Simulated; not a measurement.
# CrCl2N2H6, a composed functional: a self-consistent calculation at fixed positions

Program: an electronic-structure code (development build), plane waves with its own PAW datasets. The system is an isolated atom, molecule or cluster in a periodic box.

## Input

Lengths are in Å, energies in eV and positions fractional. Keys for the starting density, mixing and convergence are left out.

```yaml
crystal:
  lattice:
    - [13.181731, 0.0, 0.0]
    - [0.0, 13.181731, 0.0]
    - [0.0, 0.0, 13.181731]
  atoms:
    - { symbol: Cr, position: [0.5, 0.5, 0.5] }
    - { symbol: Cl, position: [0.675259698, 0.5, 0.5] }
    - { symbol: Cl, position: [0.5, 0.675259698, 0.5] }
    - { symbol: "N", position: [0.337654669, 0.5, 0.5] }
    - { symbol: H, position: [0.309797933, 0.5, 0.572191684] }
    - { symbol: H, position: [0.309797933, 0.562519832, 0.463904158] }
    - { symbol: H, position: [0.309797933, 0.437480168, 0.463904158] }
    - { symbol: "N", position: [0.5, 0.337654669, 0.5] }
    - { symbol: H, position: [0.5, 0.309797933, 0.572191684] }
    - { symbol: H, position: [0.437480168, 0.309797933, 0.463904158] }
    - { symbol: H, position: [0.562519832, 0.309797933, 0.463904158] }
kpoints:
  mp_grid: { grid: [1, 1, 1], shift: [0.0, 0.0, 0.0] }
magnetization:
  spin_polarized: false
scf:
  occupations: { method: cold, width: 0.0302 }
  lower_state_search: "off"
hamiltonian:
  pseudopotentials: { kind: paw }
  xc: { exchange: r2scan, correlation: pbe }
basis:
  ecutwfc: 500
```

## Result

- Free energy: -6418.3882 eV per cell, -583.4898 eV per atom (its zero depends on the PAW datasets)
- Energy extrapolated to zero smearing: -6418.3882 eV per cell
- Valence electrons: 44
- k-points at the start of the run: 1
- Spin: not polarised

Electrons near each atom are the smooth valence density's integral over a sphere (radii in Å: Cr 1.40, Cl 1.28, N 1.02, H 0.66). The spheres may overlap, only waves up to 11 Å⁻¹ are summed, and the values aren't ionic charges.

| Atom | Electrons |
|---|---|
| Cr 1 | 13.21 |
| Cl 2 | 6.25 |
| Cl 3 | 6.25 |
| N 4 | 5.52 |
| H 5 | 0.95 |
| H 6 | 0.95 |
| H 7 | 0.96 |
| N 8 | 5.52 |
| H 9 | 0.95 |
| H 10 | 0.96 |
| H 11 | 0.95 |

Long-wave Fourier components of the smooth valence density, as its integral over the cell times exp(-iG·r), in electrons:

| h k l | d, Å | Re | Im |
|---|---|---|---|
| 0 0 1 | 13.182 | -42.5 | -0.04 |
| 0 1 0 | 13.182 | -34.8 | -0.28 |
| 1 0 0 | 13.182 | -34.8 | -0.28 |
| 0 1 1 | 9.321 | 33.6 | 0.31 |
| 0 1 -1 | 9.321 | 33.7 | 0.28 |
| 1 0 1 | 9.321 | 33.6 | 0.31 |
| 1 0 -1 | 9.321 | 33.7 | 0.28 |
| 1 1 0 | 9.321 | 26.2 | 0.53 |
| 1 -1 0 | 9.321 | 26.2 | 0.00 |
| 1 1 1 | 7.611 | -25.5 | -0.57 |
| 1 1 -1 | 7.611 | -25.5 | -0.55 |
| 1 -1 1 | 7.611 | -25.4 | -0.01 |
| 1 -1 -1 | 7.611 | -25.4 | 0.01 |
| 0 0 2 | 6.591 | 38.4 | 0.14 |

This state isn't known to be the ground state.
